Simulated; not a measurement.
# Hf2C2O8, r2SCAN: a self-consistent calculation at fixed positions

Program: an electronic-structure code (development build), plane waves with its own PAW datasets. The cell is a known structure type with other elements put in, at an estimated volume, with no exact symmetry. It was generated, and needn't be a real material.

## Input

Lengths are in Å, energies in eV and positions fractional. Keys for the starting density, mixing and convergence are left out.

```yaml
crystal:
  lattice:
    - [-3.15498857, 3.07435009, 2.70946025]
    - [3.26263442, -3.13175189, 2.89137089]
    - [3.17798339, 3.15474671, -2.77272624]
  atoms:
    - { symbol: Hf, position: [0.856362, 0.112199, 0.745355] }
    - { symbol: Hf, position: [0.11695, 0.869412, 0.248059] }
    - { symbol: C, position: [0.371387, 0.628392, 0.749103] }
    - { symbol: C, position: [0.621325, 0.372279, 0.249125] }
    - { symbol: O, position: [0.262235, 0.209469, 0.068606] }
    - { symbol: O, position: [0.178753, 0.623782, 0.930409] }
    - { symbol: O, position: [0.631046, 0.206602, 0.430376] }
    - { symbol: O, position: [0.185418, 0.249189, 0.564744] }
    - { symbol: O, position: [0.736543, 0.813239, 0.939701] }
    - { symbol: O, position: [0.787588, 0.734172, 0.432166] }
    - { symbol: O, position: [0.374881, 0.803054, 0.561663] }
    - { symbol: O, position: [0.799095, 0.348419, 0.056084] }
kpoints:
  mp_grid: { grid: [5, 4, 4], shift: [0.5, 0.5, 0.0] }
magnetization:
  spin_polarized: false
scf:
  occupations: { method: methfessel_paxton, width: 0.2205 }
  lower_state_search: "off"
hamiltonian:
  pseudopotentials: { kind: paw }
  xc: r2scan
basis:
  ecutwfc: 500
```

## Result

- Free energy: -36522.3336 eV per cell, -3043.5278 eV per atom (its zero depends on the PAW datasets)
- Energy extrapolated to zero smearing: -36522.3336 eV per cell
- Valence electrons: 108
- k-points at the start of the run: 40
- Spin: not polarised

Electrons near each atom are the smooth valence density's integral over a sphere (radii in Å: Hf 1.40, C 1.06, O 0.95). The spheres may overlap, only waves up to 11 Å⁻¹ are summed, and the values aren't ionic charges.

| Atom | Electrons |
|---|---|
| Hf 1 | 24.81 |
| Hf 2 | 24.56 |
| C 3 | 4.05 |
| C 4 | 4.27 |
| O 5 | 5.89 |
| O 6 | 5.82 |
| O 7 | 5.91 |
| O 8 | 5.78 |
| O 9 | 5.91 |
| O 10 | 5.83 |
| O 11 | 5.92 |
| O 12 | 5.85 |

Long-wave Fourier components of the smooth valence density, as its integral over the cell times exp(-iG·r), in electrons:

| h k l | d, Å | Re | Im |
|---|---|---|---|
| 0 0 1 | 4.494 | -0.23 | -0.18 |
| 1 -1 0 | 4.458 | -0.44 | 1.12 |
| 0 1 0 | 4.305 | 25.4 | 0.72 |
| 0 1 -1 | 4.206 | -23.7 | -1.78 |
| 1 0 -1 | 4.147 | 25.6 | 1.18 |
| 1 0 0 | 4.121 | 23.2 | 2.91 |
| 1 -1 -1 | 3.219 | 45.1 | 1.37 |
| 1 -1 1 | 3.114 | -45.3 | -1.86 |
| 1 1 -1 | 2.799 | 1.03 | 2.56 |
| 1 -2 0 | 2.585 | -9.36 | 0.93 |
| 0 1 1 | 2.578 | 9.69 | 1.06 |
| 1 -2 1 | 2.536 | -12.3 | 0.58 |
| 1 0 -2 | 2.528 | -9.49 | -0.11 |
| 0 1 -2 | 2.515 | -10.3 | -0.02 |

This state isn't known to be the ground state.
